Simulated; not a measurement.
# Cd3O2F2Co3N, PBEsol: a self-consistent calculation at fixed positions

Program: an electronic-structure code (development build), plane waves with its own PAW datasets. The cell is a stack of two films. It was generated, and needn't be a real material.

## Input

Lengths are in Å, energies in eV and positions fractional. Keys for the starting density, mixing and convergence are left out.

```yaml
crystal:
  lattice:
    - [3.723652, 0.012094, 0.049618]
    - [0.018535, 5.605776, 3.1e-05]
    - [0.090853, 3.7e-05, 6.720867]
  atoms:
    - { symbol: Cd, position: [0.081318, 0.586895, 0.163711] }
    - { symbol: Cd, position: [0.585408, 0.170492, 0.399844] }
    - { symbol: O, position: [0.583545, 0.405192, 0.119161] }
    - { symbol: O, position: [0.127391, 0.386546, 0.402911] }
    - { symbol: F, position: [0.11462, 0.022373, 0.149649] }
    - { symbol: F, position: [0.621785, 0.751457, 0.405849] }
    - { symbol: Cd, position: [0.506483, 0.591164, 0.871911] }
    - { symbol: Co, position: [0.971835, 0.316581, 0.69327] }
    - { symbol: Co, position: [0.019996, 0.78933, 0.691197] }
    - { symbol: Co, position: [0.55065, 0.052972, 0.896493] }
    - { symbol: "N", position: [0.005533, 0.062428, 0.900214] }
kpoints:
  mp_grid: { grid: [5, 3, 3], shift: [0.5, 0.0, 0.5] }
magnetization:
  spin_polarized: false
scf:
  occupations: { method: fermi_dirac }
  lower_state_search: "off"
hamiltonian:
  pseudopotentials: { kind: paw }
  xc: pbesol
basis:
  ecutwfc: 420
```

## Result

- Free energy: -42922.8103 eV per cell, -3902.0737 eV per atom (its zero depends on the PAW datasets)
- Energy extrapolated to zero smearing: -42922.6109 eV per cell
- Valence electrons: 142
- k-points at the start of the run: 23
- Spin: not polarised

Electrons near each atom are the smooth valence density's integral over a sphere (radii in Å: Cd 1.40, O 0.95, F 0.96, Co 1.39, N 1.02). The spheres may overlap, only waves up to 11 Å⁻¹ are summed, and the values aren't ionic charges.

| Atom | Electrons |
|---|---|
| Cd 1 | 19.07 |
| Cd 2 | 18.75 |
| O 3 | 5.65 |
| O 4 | 5.63 |
| F 5 | 6.64 |
| F 6 | 6.60 |
| Cd 7 | 19.31 |
| Co 8 | 16.70 |
| Co 9 | 16.44 |
| Co 10 | 17.25 |
| N 11 | 4.89 |

Long-wave Fourier components of the smooth valence density, as its integral over the cell times exp(-iG·r), in electrons:

| h k l | d, Å | Re | Im |
|---|---|---|---|
| 0 0 1 | 6.719 | 10.2 | 12.5 |
| 0 1 0 | 5.606 | -7.54 | -3.72 |
| 0 1 -1 | 4.305 | 1.12 | 5.45 |
| 0 1 1 | 4.304 | -10.1 | 17.4 |
| 1 0 0 | 3.723 | 2.17 | 5.10 |
| 0 0 2 | 3.360 | -15.9 | 13.7 |
| 1 0 1 | 3.294 | -15.7 | -2.34 |
| 1 0 -1 | 3.220 | -3.06 | -11.8 |
| 1 1 0 | 3.111 | -0.76 | 16.3 |
| 1 -1 0 | 3.092 | -18.8 | -0.04 |
| 0 1 -2 | 2.882 | 0.09 | -23.3 |
| 0 1 2 | 2.881 | 20.0 | 7.95 |
| 1 1 1 | 2.847 | 23.8 | 4.67 |
| 1 -1 1 | 2.833 | -2.44 | 8.12 |

This state isn't known to be the ground state.
